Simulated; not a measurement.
# Co4H3, PBE: a self-consistent calculation at fixed positions

Program: an electronic-structure code (development build), plane waves with its own PAW datasets. The cell is a known structure type with other elements put in, then strained and with its atoms displaced. It was generated, and needn't be a real material.

## Input

Lengths are in Å, energies in eV and positions fractional. Keys for the starting density, mixing and convergence are left out.

```yaml
crystal:
  lattice:
    - [3.071044, 0.037374, 0.018768]
    - [-1.503155, 2.699248, 0.001659]
    - [-1.47779, 0.919185, 7.832692]
  atoms:
    - { symbol: Co, position: [0.148146, 0.895446, 0.385359] }
    - { symbol: Co, position: [0.890052, 0.145789, 0.613849] }
    - { symbol: H, position: [0.209027, 0.782852, 0.649389] }
    - { symbol: H, position: [0.791183, 0.23387, 0.350748] }
    - { symbol: Co, position: [0.300391, 0.70678, 0.880608] }
    - { symbol: Co, position: [0.720586, 0.297191, 0.121942] }
    - { symbol: H, position: [0.002869, 4.5e-05, 0.000475] }
kpoints:
  mp_grid: { grid: [7, 7, 3], shift: [0.5, 0.5, 0.0] }
magnetization:
  spin_polarized: false
scf:
  occupations: { method: fermi_dirac }
  lower_state_search: "off"
hamiltonian:
  pseudopotentials: { kind: paw }
  xc: pbe
basis:
  ecutwfc: 420
```

## Result

- Free energy: -20548.6672 eV per cell, -2935.5239 eV per atom (its zero depends on the PAW datasets)
- Energy extrapolated to zero smearing: -20548.4160 eV per cell
- Valence electrons: 71
- k-points at the start of the run: 74
- Spin: not polarised

Electrons near each atom are the smooth valence density's integral over a sphere (radii in Å: Co 1.39, H 0.66). The spheres may overlap, only waves up to 11 Å⁻¹ are summed, and the values aren't ionic charges.

| Atom | Electrons |
|---|---|
| Co 1 | 16.58 |
| Co 2 | 16.58 |
| H 3 | 0.70 |
| H 4 | 0.70 |
| Co 5 | 16.44 |
| Co 6 | 16.46 |
| H 7 | 0.57 |

Long-wave Fourier components of the smooth valence density, as its integral over the cell times exp(-iG·r), in electrons:

| h k l | d, Å | Re | Im |
|---|---|---|---|
| 0 0 1 | 7.838 | -1.05 | -0.25 |
| 0 0 2 | 3.919 | 5.61 | -0.01 |
| 0 1 0 | 2.697 | 10.7 | -2.10 |
| 1 0 0 | 2.688 | 11.2 | -1.58 |
| 0 1 1 | 2.652 | -22.3 | 0.66 |
| 1 -1 -1 | 2.628 | 10.2 | 0.41 |
| 1 0 -1 | 2.624 | -21.2 | 1.25 |
| 0 0 3 | 2.613 | -0.66 | 0.46 |
| 1 -1 0 | 2.585 | -20.9 | 0.99 |
| 1 0 1 | 2.468 | -10.1 | 1.82 |
| 0 1 -1 | 2.459 | -10.7 | 2.87 |
| 1 -1 -2 | 2.407 | -10.6 | -0.44 |
| 0 1 2 | 2.361 | -32.8 | 2.20 |
| 1 0 -2 | 2.328 | -33.1 | 2.73 |

This state isn't known to be the ground state.
